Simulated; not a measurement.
# NaOCN, a composed functional: a self-consistent calculation at fixed positions

Program: an electronic-structure code (development build), plane waves with its own PAW datasets. The cell is disordered. It was generated, and needn't be a real material.

## Input

Lengths are in Å, energies in eV and positions fractional. Keys for the starting density, mixing and convergence are left out.

```yaml
crystal:
  lattice:
    - [5.162439, 0.63444, 0.057862]
    - [0.615348, 3.368196, -0.010139]
    - [1.177052, 0.057081, 3.458347]
  atoms:
    - { symbol: Na, position: [0.976344, 0.465064, 0.651243] }
    - { symbol: O, position: [0.511122, 0.018061, 0.606602] }
    - { symbol: C, position: [0.48692, 0.305658, 0.08194] }
    - { symbol: "N", position: [0.219941, 0.87439, 0.05295] }
kpoints:
  mp_grid: { grid: [4, 6, 5], shift: [0.5, 0.5, 0.0] }
magnetization:
  spin_polarized: false
scf:
  occupations: { method: fermi_dirac }
  lower_state_search: "off"
hamiltonian:
  pseudopotentials: { kind: paw }
  xc: { exchange: rpw86, correlation: none }
basis:
  ecutwfc: 420
```

## Result

- Free energy: -2673.8453 eV per cell, -668.4613 eV per atom (its zero depends on the PAW datasets)
- Energy extrapolated to zero smearing: -2673.8379 eV per cell
- Valence electrons: 24
- k-points at the start of the run: 60
- Spin: not polarised

Electrons near each atom are the smooth valence density's integral over a sphere (radii in Å: Na 1.40, O 0.95, C 1.06, N 1.02). The spheres may overlap, only waves up to 11 Å⁻¹ are summed, and the values aren't ionic charges.

| Atom | Electrons |
|---|---|
| Na 1 | 8.22 |
| O 2 | 5.31 |
| C 3 | 3.01 |
| N 4 | 4.30 |

Long-wave Fourier components of the smooth valence density, as its integral over the cell times exp(-iG·r), in electrons:

| h k l | d, Å | Re | Im |
|---|---|---|---|
| 1 0 0 | 4.692 | 0.04 | -2.86 |
| 0 0 1 | 3.444 | -2.24 | 6.18 |
| 1 0 1 | 3.347 | -3.98 | -0.57 |
| 0 1 0 | 3.266 | -0.45 | -1.73 |
| 1 1 0 | 3.146 | -7.20 | -1.36 |
| 1 1 1 | 2.578 | 10.7 | -7.28 |
| 1 0 -1 | 2.424 | 0.47 | -6.39 |
| 0 1 -1 | 2.409 | 0.64 | 4.43 |
| 1 -1 0 | 2.375 | -10.2 | -3.16 |
| 2 0 0 | 2.346 | 8.15 | 0.32 |
| 0 1 1 | 2.333 | 2.99 | -1.44 |
| 2 0 1 | 2.324 | -8.11 | 5.32 |
| 2 1 0 | 2.241 | -2.98 | -7.21 |
| 2 1 1 | 2.192 | 0.89 | -2.34 |

This state isn't known to be the ground state.
